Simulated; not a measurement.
# AsC, a composed functional: a self-consistent calculation at fixed positions

Program: an electronic-structure code (development build), plane waves with its own PAW datasets. The cell is a known structure type with other elements put in, then strained and with its atoms displaced. It was generated, and needn't be a real material.

## Input

Lengths are in Å, energies in eV and positions fractional. Keys for the starting density, mixing and convergence are left out.

```yaml
crystal:
  lattice:
    - [-0.047729, 2.538614, 2.57825]
    - [2.58966, -0.039919, 2.570439]
    - [2.567122, 2.508265, -0.017381]
  atoms:
    - { symbol: As, position: [0.040562, 0.008932, 0.927778] }
    - { symbol: C, position: [0.554896, 0.444575, 0.480944] }
kpoints:
  mp_grid: { grid: [6, 6, 6], shift: [0.0, 0.5, 0.5] }
magnetization:
  spin_polarized: false
scf:
  occupations: { method: fermi_dirac }
  lower_state_search: "off"
hamiltonian:
  pseudopotentials: { kind: paw }
  xc: { exchange: { rpbe: 0.28, rpw86: 0.72 }, correlation: pbe }
basis:
  ecutwfc: 420
```

## Result

- Free energy: -5130.8950 eV per cell, -2565.4475 eV per atom (its zero depends on the PAW datasets)
- Energy extrapolated to zero smearing: -5130.8808 eV per cell
- Valence electrons: 19
- k-points at the start of the run: 108
- Spin: not polarised

Electrons near each atom are the smooth valence density's integral over a sphere (radii in Å: As 1.40, C 1.06). The spheres may overlap, only waves up to 11 Å⁻¹ are summed, and the values aren't ionic charges.

| Atom | Electrons |
|---|---|
| As 1 | 13.57 |
| C 2 | 3.23 |

Long-wave Fourier components of the smooth valence density, as its integral over the cell times exp(-iG·r), in electrons:

| h k l | d, Å | Re | Im |
|---|---|---|---|
| 1 0 0 | 3.007 | 7.48 | -1.74 |
| 0 1 0 | 2.995 | 7.78 | -1.33 |
| 0 0 1 | 2.960 | 6.63 | 4.04 |
| 1 1 1 | 2.934 | 7.50 | 1.12 |
| 0 1 1 | 2.601 | 9.96 | 4.33 |
| 1 1 0 | 2.583 | 10.3 | -2.72 |
| 1 0 1 | 2.543 | 10.4 | 1.34 |
| 1 -1 0 | 1.844 | 7.10 | -1.84 |
| 1 0 -1 | 1.842 | 5.75 | -4.66 |
| 1 2 1 | 1.824 | 7.22 | 0.93 |
| 0 1 -1 | 1.816 | 6.42 | -2.99 |
| 2 1 1 | 1.808 | 7.13 | -0.89 |
| 1 1 2 | 1.794 | 6.03 | 3.77 |
| 1 -1 -1 | 1.580 | 4.02 | -2.98 |

This state isn't known to be the ground state.
